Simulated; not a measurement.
# Tb3InN, PBE: a self-consistent calculation at fixed positions

Program: an electronic-structure code (development build), plane waves with its own PAW datasets. The cell matches entry 1533893 of the Crystallography Open Database, at 1.033 times its volume per atom.

## Input

Lengths are in Å, energies in eV and positions fractional. Keys for the starting density, mixing and convergence are left out.

```yaml
crystal:
  lattice:
    - [4.86453561, 0.0, 0.0]
    - [0.0, 4.86453561, 0.0]
    - [0.0, 0.0, 4.86453561]
  atoms:
    - { symbol: Tb, position: [0.5, 0.5, 0.0] }
    - { symbol: Tb, position: [0.0, 0.5, 0.5] }
    - { symbol: Tb, position: [0.5, 0.0, 0.5] }
    - { symbol: In, position: [0.0, 0.0, 0.0] }
    - { symbol: "N", position: [0.5, 0.5, 0.5] }
kpoints:
  mp_grid: { grid: [4, 4, 4], shift: [0.0, 0.0, 0.0] }
magnetization:
  spin_polarized: true
scf:
  occupations: { method: fermi_dirac, width: 0.0837 }
hamiltonian:
  pseudopotentials: { kind: paw }
  xc: pbe
basis:
  ecutwfc: 420
```

## Result

- Free energy: -35817.8739 eV per cell, -7163.5748 eV per atom (its zero depends on the PAW datasets)
- Energy extrapolated to zero smearing: -35817.7171 eV per cell
- Valence electrons: 75
- k-points at the start of the run: 10
- Spin: collinear
- Total spin moment of the cell: about 17.7 μB

Electrons near each atom are the smooth valence density's integral over a sphere (radii in Å: Tb 1.40, In 1.40, N 1.02). The spheres may overlap, only waves up to 11 Å⁻¹ are summed, and the values aren't ionic charges. The spin moments are the program's own, from other spheres that don't overlap.

| Atom | Electrons | Spin moment, μB |
|---|---|---|
| Tb 1 | 16.81 | 5.77 |
| Tb 2 | 16.81 | 5.77 |
| Tb 3 | 16.81 | 5.77 |
| In 4 | 11.53 | -0.03 |
| N 5 | 4.84 | -0.03 |

Long-wave Fourier components of the smooth valence density, as its integral over the cell times exp(-iG·r), in electrons:

| h k l | d, Å | Re | Im |
|---|---|---|---|
| 0 0 1 | 4.864 | -9.19 | 0.00 |
| 0 1 0 | 4.864 | -9.19 | 0.00 |
| 1 0 0 | 4.864 | -9.19 | 0.00 |
| 0 1 1 | 3.440 | -0.36 | 0.00 |
| 0 1 -1 | 3.440 | -0.36 | 0.00 |
| 1 0 1 | 3.440 | -0.36 | 0.00 |
| 1 0 -1 | 3.440 | -0.36 | 0.00 |
| 1 1 0 | 3.440 | -0.36 | 0.00 |
| 1 -1 0 | 3.440 | -0.36 | 0.00 |
| 1 1 1 | 2.808 | 36.5 | 0.00 |
| 1 1 -1 | 2.808 | 36.5 | 0.00 |
| 1 -1 1 | 2.808 | 36.5 | 0.00 |
| 1 -1 -1 | 2.808 | 36.5 | 0.00 |
| 0 0 2 | 2.432 | 37.7 | 0.00 |

This state isn't known to be the ground state. An open f shell has many self-consistent states, and a run often ends in a higher one.
